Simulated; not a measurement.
# SrCd2Sb2, a composed functional: a self-consistent calculation at fixed positions

Program: an electronic-structure code (development build), plane waves with its own PAW datasets. The cell is a slab in vacuum. It was generated, and needn't be a real material.

## Input

Lengths are in Å, energies in eV and positions fractional. Keys for the starting density, mixing and convergence are left out.

```yaml
crystal:
  lattice:
    - [4.674773, 0.0, 0.0]
    - [0.225154, 8.234915, 0.0]
    - [0.0, 0.0, 11.60876]
  atoms:
    - { symbol: Sr, position: [0.037521, 0.047158, 0.087576] }
    - { symbol: Cd, position: [0.5637, 0.656335, 0.194432] }
    - { symbol: Cd, position: [0.042622, 0.400559, 0.298064] }
    - { symbol: Sb, position: [0.642245, 0.26795, 0.1569] }
    - { symbol: Sb, position: [0.061126, 0.773097, 0.31889] }
kpoints:
  mp_grid: { grid: [4, 3, 1], shift: [0.5, 0.5, 0.0] }
magnetization:
  spin_polarized: false
scf:
  occupations: { method: fermi_dirac }
  lower_state_search: "off"
hamiltonian:
  pseudopotentials: { kind: paw }
  xc: { exchange: r2scan, correlation: pbesol }
basis:
  ecutwfc: 500
```

## Result

- Free energy: -33131.5279 eV per cell, -6626.3056 eV per atom (its zero depends on the PAW datasets)
- Energy extrapolated to zero smearing: -33131.5269 eV per cell
- Valence electrons: 80
- k-points at the start of the run: 6
- Spin: not polarised

Electrons near each atom are the smooth valence density's integral over a sphere (radii in Å: Sr 1.40, Cd 1.40, Sb 1.40). The spheres may overlap, only waves up to 11 Å⁻¹ are summed, and the values aren't ionic charges.

| Atom | Electrons |
|---|---|
| Sr 1 | 8.09 |
| Cd 2 | 18.61 |
| Cd 3 | 18.58 |
| Sb 4 | 13.24 |
| Sb 5 | 13.01 |

Long-wave Fourier components of the smooth valence density, as its integral over the cell times exp(-iG·r), in electrons:

| h k l | d, Å | Re | Im |
|---|---|---|---|
| 0 0 1 | 11.609 | 10.5 | -66.9 |
| 0 1 0 | 8.235 | -17.1 | 2.03 |
| 0 1 1 | 6.717 | 9.37 | 12.2 |
| 0 1 -1 | 6.717 | 1.88 | -25.6 |
| 0 0 2 | 5.804 | -38.1 | -10.5 |
| 0 1 2 | 4.744 | 13.3 | -11.7 |
| 0 1 -2 | 4.744 | 27.7 | -1.47 |
| 1 0 0 | 4.673 | 10.7 | 5.44 |
| 1 0 1 | 4.335 | -8.16 | 1.13 |
| 1 0 -1 | 4.335 | -17.4 | 16.7 |
| 0 2 0 | 4.117 | -17.5 | 2.44 |
| 1 1 0 | 4.113 | 8.46 | -8.61 |
| 1 -1 0 | 4.017 | -1.24 | 2.78 |
| 0 2 1 | 3.881 | 2.62 | 4.44 |

This state isn't known to be the ground state.
